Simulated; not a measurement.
# Rb2Zr2Cu2Se6, r2SCAN: a self-consistent calculation at fixed positions

Program: an electronic-structure code (development build), plane waves with its own PAW datasets. The cell is a known structure type with other elements put in, then strained and with its atoms displaced. It was generated, and needn't be a real material.

## Input

Lengths are in Å, energies in eV and positions fractional. Keys for the starting density, mixing and convergence are left out.

```yaml
crystal:
  lattice:
    - [3.819249, -0.013167, -0.005298]
    - [1.936345, -7.801634, -0.099076]
    - [0.013866, -0.124361, -10.035824]
  atoms:
    - { symbol: Rb, position: [0.696798, 0.507308, 0.744232] }
    - { symbol: Rb, position: [0.256258, 0.486222, 0.238467] }
    - { symbol: Zr, position: [0.984395, 0.990988, 0.010356] }
    - { symbol: Zr, position: [0.997625, 3.7e-05, 0.509359] }
    - { symbol: Cu, position: [0.458844, 0.051907, 0.752228] }
    - { symbol: Cu, position: [0.562748, 0.943936, 0.239536] }
    - { symbol: Se, position: [0.359063, 0.218609, 0.947024] }
    - { symbol: Se, position: [0.606079, 0.757864, 0.445093] }
    - { symbol: Se, position: [0.653561, 0.765881, 0.046819] }
    - { symbol: Se, position: [0.39858, 0.221433, 0.53589] }
    - { symbol: Se, position: [0.042001, 0.889262, 0.755135] }
    - { symbol: Se, position: [0.976019, 0.098471, 0.253212] }
kpoints:
  mp_grid: { grid: [5, 3, 2], shift: [0.5, 0.0, 0.5] }
magnetization:
  spin_polarized: false
scf:
  occupations: { method: fermi_dirac }
  lower_state_search: "off"
hamiltonian:
  pseudopotentials: { kind: paw }
  xc: r2scan
basis:
  ecutwfc: 500
```

## Result

- Free energy: -61092.2938 eV per cell, -5091.0245 eV per atom (its zero depends on the PAW datasets)
- Energy extrapolated to zero smearing: -61092.2929 eV per cell
- Valence electrons: 176
- k-points at the start of the run: 15
- Spin: not polarised

Electrons near each atom are the smooth valence density's integral over a sphere (radii in Å: Rb 1.40, Zr 1.40, Cu 1.40, Se 1.40). The spheres may overlap, only waves up to 11 Å⁻¹ are summed, and the values aren't ionic charges.

| Atom | Electrons |
|---|---|
| Rb 1 | 7.45 |
| Rb 2 | 7.46 |
| Zr 3 | 10.08 |
| Zr 4 | 10.01 |
| Cu 5 | 18.90 |
| Cu 6 | 18.96 |
| Se 7 | 15.22 |
| Se 8 | 15.15 |
| Se 9 | 15.27 |
| Se 10 | 15.25 |
| Se 11 | 15.40 |
| Se 12 | 15.44 |

Long-wave Fourier components of the smooth valence density, as its integral over the cell times exp(-iG·r), in electrons:

| h k l | d, Å | Re | Im |
|---|---|---|---|
| 0 0 1 | 10.034 | 1.73 | -1.23 |
| 0 1 0 | 7.793 | 71.4 | 2.11 |
| 0 1 1 | 6.230 | 12.2 | 2.13 |
| 0 1 -1 | 6.082 | -8.02 | 1.58 |
| 0 0 2 | 5.017 | -11.3 | -0.28 |
| 0 1 2 | 4.267 | -16.6 | -2.25 |
| 0 1 -2 | 4.172 | -20.5 | -0.20 |
| 0 2 0 | 3.897 | 8.51 | -3.13 |
| 1 1 0 | 3.715 | -32.6 | 1.73 |
| 1 0 0 | 3.704 | -27.8 | 2.11 |
| 0 2 1 | 3.663 | 2.65 | 3.08 |
| 0 2 -1 | 3.602 | 0.47 | 2.92 |
| 1 1 1 | 3.494 | -14.8 | 4.18 |
| 1 0 -1 | 3.478 | -11.7 | 2.81 |

This state isn't known to be the ground state.
